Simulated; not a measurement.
# Ru2Hf2, LDA with spin-orbit coupling: a self-consistent calculation at fixed positions

Program: an electronic-structure code (development build), plane waves with its own PAW datasets. The cell is a known structure type with other elements put in, at an estimated volume. It was generated, and needn't be a real material.

## Input

Lengths are in Å, energies in eV and positions fractional. Keys for the starting density, mixing and convergence are left out.

```yaml
crystal:
  lattice:
    - [3.24934768, 0.0, 3.24934768]
    - [0.0, 3.24934768, 0.0]
    - [3.24934768, 0.0, -3.24934768]
  atoms:
    - { symbol: Ru, position: [0.0, 0.5, 0.5], spin: 2, spin_axis: [0.70711, 0.0, -0.70711] }
    - { symbol: Ru, position: [0.5, 0.5, 0.0], spin: 2, spin_axis: [0.70711, 0.0, -0.70711] }
    - { symbol: Hf, position: [0.0, 0.0, 0.0] }
    - { symbol: Hf, position: [0.5, 0.0, 0.5] }
kpoints:
  mp_grid: { grid: [4, 6, 4], shift: [0.0, 0.5, 0.0] }
magnetization:
  noncollinear: true
  spin_orbit: true
scf:
  occupations: { method: fermi_dirac }
hamiltonian:
  pseudopotentials: { kind: paw_fr }
  xc: lda
basis:
  ecutwfc: 420
```

## Result

- Free energy: -42511.9604 eV per cell, -10627.9901 eV per atom (its zero depends on the PAW datasets)
- Energy extrapolated to zero smearing: -42511.9522 eV per cell
- Valence electrons: 84
- k-points at the start of the run: 27
- Spin: spinor wavefunctions, with every site's spin moment under 0.01 μB

Electrons near each atom are the smooth valence density's integral over a sphere (radii in Å: Ru 1.40, Hf 1.40). The spheres may overlap, only waves up to 11 Å⁻¹ are summed, and the values aren't ionic charges.

| Atom | Electrons |
|---|---|
| Ru 1 | 15.26 |
| Ru 2 | 15.26 |
| Hf 3 | 24.15 |
| Hf 4 | 24.15 |

Long-wave Fourier components of the smooth valence density, as its integral over the cell times exp(-iG·r), in electrons:

| h k l | d, Å | Re | Im |
|---|---|---|---|
| 1 0 1 | 3.249 | 15.8 | 0.00 |
| 1 0 -1 | 3.249 | 15.8 | 0.00 |
| 0 1 0 | 3.249 | 15.9 | 0.00 |
| 0 0 2 | 2.298 | 42.2 | 0.00 |
| 1 1 1 | 2.298 | 42.2 | 0.00 |
| 1 1 -1 | 2.298 | 42.2 | 0.00 |
| 1 -1 1 | 2.298 | 42.2 | 0.00 |
| 1 -1 -1 | 2.298 | 42.2 | 0.00 |
| 2 0 0 | 2.298 | 42.2 | 0.00 |
| 0 1 2 | 1.876 | 12.3 | 0.00 |
| 0 1 -2 | 1.876 | 12.3 | 0.00 |
| 2 1 0 | 1.876 | 12.3 | 0.00 |
| 2 -1 0 | 1.876 | 12.3 | 0.00 |
| 2 0 2 | 1.625 | 25.5 | 0.00 |

This state isn't known to be the ground state.
